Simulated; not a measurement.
# Y2C2I2Cr, PBE: a self-consistent calculation at fixed positions

Program: an electronic-structure code (development build), plane waves with its own PAW datasets. The cell is a crystal's, with a point defect. It was generated, and needn't be a real material.

## Input

Lengths are in Å, energies in eV and positions fractional. Keys for the starting density, mixing and convergence are left out.

```yaml
crystal:
  lattice:
    - [-0.067378, 3.903237, -0.108582]
    - [3.769052, -2.014134, 0.044351]
    - [0.592492, 0.282606, -10.783928]
  atoms:
    - { symbol: "Y", position: [0.138381, 0.291165, 0.862976] }
    - { symbol: "Y", position: [0.854914, 0.706769, 0.137684] }
    - { symbol: C, position: [0.422499, 0.841986, 0.969476] }
    - { symbol: C, position: [0.59858, 0.158764, 0.02115] }
    - { symbol: I, position: [0.160318, 0.352299, 0.333827] }
    - { symbol: I, position: [0.823918, 0.66368, 0.661774] }
    - { symbol: Cr, position: [0.57176, 0.006018, 0.532521] }
kpoints:
  mp_grid: { grid: [5, 5, 2], shift: [0.5, 0.0, 0.0] }
magnetization:
  spin_polarized: false
scf:
  occupations: { method: fermi_dirac }
  lower_state_search: "off"
hamiltonian:
  pseudopotentials: { kind: paw }
  xc: pbe
basis:
  ecutwfc: 420
```

## Result

- Free energy: -26602.1950 eV per cell, -3800.3136 eV per atom (its zero depends on the PAW datasets)
- Energy extrapolated to zero smearing: -26602.0578 eV per cell
- Valence electrons: 78
- k-points at the start of the run: 26
- Spin: not polarised

Electrons near each atom are the smooth valence density's integral over a sphere (radii in Å: Y 1.40, C 1.06, I 1.40, Cr 1.40). The spheres may overlap, only waves up to 11 Å⁻¹ are summed, and the values aren't ionic charges.

| Atom | Electrons |
|---|---|
| Y 1 | 8.90 |
| Y 2 | 8.86 |
| C 3 | 4.12 |
| C 4 | 4.12 |
| I 5 | 15.15 |
| I 6 | 15.20 |
| Cr 7 | 13.08 |

Long-wave Fourier components of the smooth valence density, as its integral over the cell times exp(-iG·r), in electrons:

| h k l | d, Å | Re | Im |
|---|---|---|---|
| 0 0 1 | 10.770 | -8.96 | 2.70 |
| 0 0 2 | 5.385 | 1.94 | -4.83 |
| 0 1 0 | 3.727 | -3.06 | 0.19 |
| 0 0 3 | 3.590 | 8.88 | 7.60 |
| 0 1 1 | 3.588 | -11.0 | 3.01 |
| 1 -1 0 | 3.507 | 2.92 | 5.66 |
| 0 1 -1 | 3.460 | 5.01 | -3.42 |
| 1 0 0 | 3.402 | 4.77 | 5.44 |
| 1 -1 1 | 3.357 | 12.0 | -4.40 |
| 1 0 1 | 3.317 | -6.21 | -7.21 |
| 1 -1 -1 | 3.314 | -4.59 | -3.37 |
| 1 0 -1 | 3.177 | 13.3 | -1.56 |
| 0 1 2 | 3.153 | 41.5 | -4.63 |
| 0 1 -2 | 2.983 | -6.48 | 3.90 |

This state isn't known to be the ground state.
